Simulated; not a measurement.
# ZnTe, HSE06: a self-consistent calculation at fixed positions

Program: an electronic-structure code (development build), plane waves with its own PAW datasets. The cell is a crystal's, with a point defect. It was generated, and needn't be a real material.

## Input

Lengths are in Å, energies in eV and positions fractional. Keys for the starting density, mixing and convergence are left out.

```yaml
crystal:
  lattice:
    - [0.013231, 2.694879, 2.828368]
    - [2.914338, -0.052793, 2.894392]
    - [2.881973, 2.728539, -0.020429]
  atoms:
    - { symbol: Zn, position: [0.022559, 0.892682, 0.996263] }
    - { symbol: Te, position: [0.442962, 0.506181, 0.523043] }
kpoints:
  mp_grid: { grid: [3, 3, 3], shift: [0, 0, 0] }
magnetization:
  spin_polarized: false
scf:
  occupations: { method: methfessel_paxton, width: 0.0104 }
hamiltonian:
  pseudopotentials: { kind: paw }
  xc: hse06
basis:
  ecutwfc: 420
```

## Result

The hybrid ran on the mesh above. Its free energy and density were then corrected to a 6×5×6 mesh, by adding the change that a PBE run showed between the two meshes.

- Free energy: -10303.7071 eV per cell, -5151.8535 eV per atom (its zero depends on the PAW datasets)
- Valence electrons: 28
- k-points at the start of the run: 14
- Spin: not polarised

Electrons near each atom are the smooth valence density's integral over a sphere (radii in Å: Zn 1.40, Te 1.40). The spheres may overlap, only waves up to 11 Å⁻¹ are summed, and the values aren't ionic charges.

| Atom | Electrons |
|---|---|
| Zn 1 | 11.15 |
| Te 2 | 14.31 |

Long-wave Fourier components of the smooth valence density, as its integral over the cell times exp(-iG·r), in electrons:

| h k l | d, Å | Re | Im |
|---|---|---|---|
| 0 1 0 | 3.328 | -3.40 | 6.02 |
| 0 0 1 | 3.279 | -1.31 | 1.70 |
| 1 1 1 | 3.244 | -2.52 | 2.91 |
| 1 0 0 | 3.225 | -0.75 | -4.82 |
| 0 1 1 | 2.891 | 15.3 | 3.70 |
| 1 1 0 | 2.870 | 15.6 | 7.00 |
| 1 0 1 | 2.737 | 16.3 | 0.85 |
| 1 2 1 | 2.053 | 8.28 | 7.06 |
| 1 0 -1 | 2.021 | 11.7 | 1.82 |
| 0 1 -1 | 2.012 | 11.1 | 4.58 |
| 1 -1 0 | 1.994 | 9.85 | -2.43 |
| 1 1 2 | 1.981 | 11.2 | 3.68 |
| 2 1 1 | 1.951 | 10.7 | 5.42 |
| 0 2 1 | 1.749 | -3.67 | 6.72 |

This state isn't known to be the ground state.
